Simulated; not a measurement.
# NbSm, PBE: a self-consistent calculation at fixed positions

Program: an electronic-structure code (development build), plane waves with its own PAW datasets. The cell is a known structure type with other elements put in, at an estimated volume. It was generated, and needn't be a real material.

## Input

Lengths are in Å, energies in eV and positions fractional. Keys for the starting density, mixing and convergence are left out.

```yaml
crystal:
  lattice:
    - [0.0, 2.790117, 2.790117]
    - [2.790117, 0.0, 2.790117]
    - [2.790117, 2.790117, 0.0]
  atoms:
    - { symbol: Nb, position: [0.0, 0.0, 0.0] }
    - { symbol: Sm, position: [0.5, 0.5, 0.5] }
kpoints:
  mp_grid: { grid: [6, 6, 6], shift: [0.0, 0.0, 0.0] }
magnetization:
  spin_polarized: false
scf:
  occupations: { method: fermi_dirac }
  lower_state_search: "off"
hamiltonian:
  pseudopotentials: { kind: paw }
  xc: pbe
basis:
  ecutwfc: 420
```

## Result

- Free energy: -12790.5914 eV per cell, -6395.2957 eV per atom (its zero depends on the PAW datasets)
- Energy extrapolated to zero smearing: -12790.3225 eV per cell
- Valence electrons: 29
- k-points at the start of the run: 16
- Spin: not polarised

Electrons near each atom are the smooth valence density's integral over a sphere (radii in Å: Nb 1.40, Sm 1.40). The spheres may overlap, only waves up to 11 Å⁻¹ are summed, and the values aren't ionic charges.

| Atom | Electrons |
|---|---|
| Nb 1 | 11.58 |
| Sm 2 | 14.20 |

Long-wave Fourier components of the smooth valence density, as its integral over the cell times exp(-iG·r), in electrons:

| h k l | d, Å | Re | Im |
|---|---|---|---|
| 0 1 0 | 3.222 | -1.92 | 0.00 |
| 1 0 0 | 3.222 | -1.92 | 0.00 |
| 1 1 1 | 3.222 | -1.92 | 0.00 |
| 0 0 1 | 3.222 | -1.92 | 0.00 |
| 0 1 1 | 2.790 | 14.2 | 0.00 |
| 1 0 1 | 2.790 | 14.2 | 0.00 |
| 1 1 0 | 2.790 | 14.2 | 0.00 |
| 1 1 2 | 1.973 | 8.54 | 0.00 |
| 1 -1 0 | 1.973 | 8.54 | 0.00 |
| 0 1 -1 | 1.973 | 8.54 | 0.00 |
| 1 0 -1 | 1.973 | 8.54 | 0.00 |
| 1 2 1 | 1.973 | 8.54 | 0.00 |
| 2 1 1 | 1.973 | 8.54 | 0.00 |
| 0 1 2 | 1.683 | -0.94 | 0.00 |

This state isn't known to be the ground state.
